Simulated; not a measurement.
# Pr2Cu2Ga6, PBE: a self-consistent calculation at fixed positions

Program: an electronic-structure code (development build), plane waves with its own PAW datasets. The cell is a slab in vacuum. It was generated, and needn't be a real material.

## Input

Lengths are in Å, energies in eV and positions fractional. Keys for the starting density, mixing and convergence are left out.

```yaml
crystal:
  lattice:
    - [4.125595, 0.0, 0.0]
    - [-0.001694, -4.1234, 0.0]
    - [0.0, 0.0, 22.295085]
  atoms:
    - { symbol: Pr, position: [0.459128, 0.448072, 0.142089] }
    - { symbol: Pr, position: [0.958406, 0.978114, 0.371452] }
    - { symbol: Cu, position: [0.951266, 0.963752, 0.204845] }
    - { symbol: Cu, position: [0.45805, 0.452959, 0.4321] }
    - { symbol: Ga, position: [0.463792, 0.957401, 0.027337] }
    - { symbol: Ga, position: [0.958152, 0.446734, 0.259083] }
    - { symbol: Ga, position: [0.954754, 0.464546, 0.028207] }
    - { symbol: Ga, position: [0.46597, 0.958588, 0.257637] }
    - { symbol: Ga, position: [0.964944, 0.948514, 0.100174] }
    - { symbol: Ga, position: [0.455749, 0.467284, 0.329615] }
kpoints:
  mp_grid: { grid: [4, 5, 1], shift: [0.5, 0.5, 0.0] }
magnetization:
  spin_polarized: false
scf:
  occupations: { method: fermi_dirac }
  lower_state_search: "off"
hamiltonian:
  pseudopotentials: { kind: paw }
  xc: pbe
basis:
  ecutwfc: 420
```

## Result

- Free energy: -49817.6561 eV per cell, -4981.7656 eV per atom (its zero depends on the PAW datasets)
- Energy extrapolated to zero smearing: -49817.1524 eV per cell
- Valence electrons: 142
- k-points at the start of the run: 10
- Spin: not polarised

Electrons near each atom are the smooth valence density's integral over a sphere (radii in Å: Pr 1.40, Cu 1.40, Ga 1.40). The spheres may overlap, only waves up to 11 Å⁻¹ are summed, and the values aren't ionic charges.

| Atom | Electrons |
|---|---|
| Pr 1 | 10.55 |
| Pr 2 | 10.51 |
| Cu 3 | 18.93 |
| Cu 4 | 18.31 |
| Ga 5 | 11.90 |
| Ga 6 | 12.27 |
| Ga 7 | 11.91 |
| Ga 8 | 12.26 |
| Ga 9 | 12.37 |
| Ga 10 | 12.41 |

Long-wave Fourier components of the smooth valence density, as its integral over the cell times exp(-iG·r), in electrons:

| h k l | d, Å | Re | Im |
|---|---|---|---|
| 0 0 1 | 22.295 | 15.6 | -94.2 |
| 0 0 2 | 11.148 | -10.9 | -3.08 |
| 0 0 3 | 7.432 | 12.6 | -16.4 |
| 0 0 4 | 5.574 | 12.0 | -0.45 |
| 0 0 5 | 4.459 | 19.5 | -30.0 |
| 1 0 0 | 4.126 | -0.32 | 1.20 |
| 0 1 0 | 4.123 | 0.43 | -1.65 |
| 1 0 1 | 4.057 | 23.8 | 1.26 |
| 1 0 -1 | 4.057 | 19.2 | 11.4 |
| 0 1 1 | 4.055 | 21.2 | 1.63 |
| 0 1 -1 | 4.055 | 21.7 | 12.9 |
| 1 0 2 | 3.869 | -6.94 | -27.6 |
| 1 0 -2 | 3.869 | -20.1 | 19.0 |
| 0 1 2 | 3.867 | -6.79 | -25.7 |

This state isn't known to be the ground state.
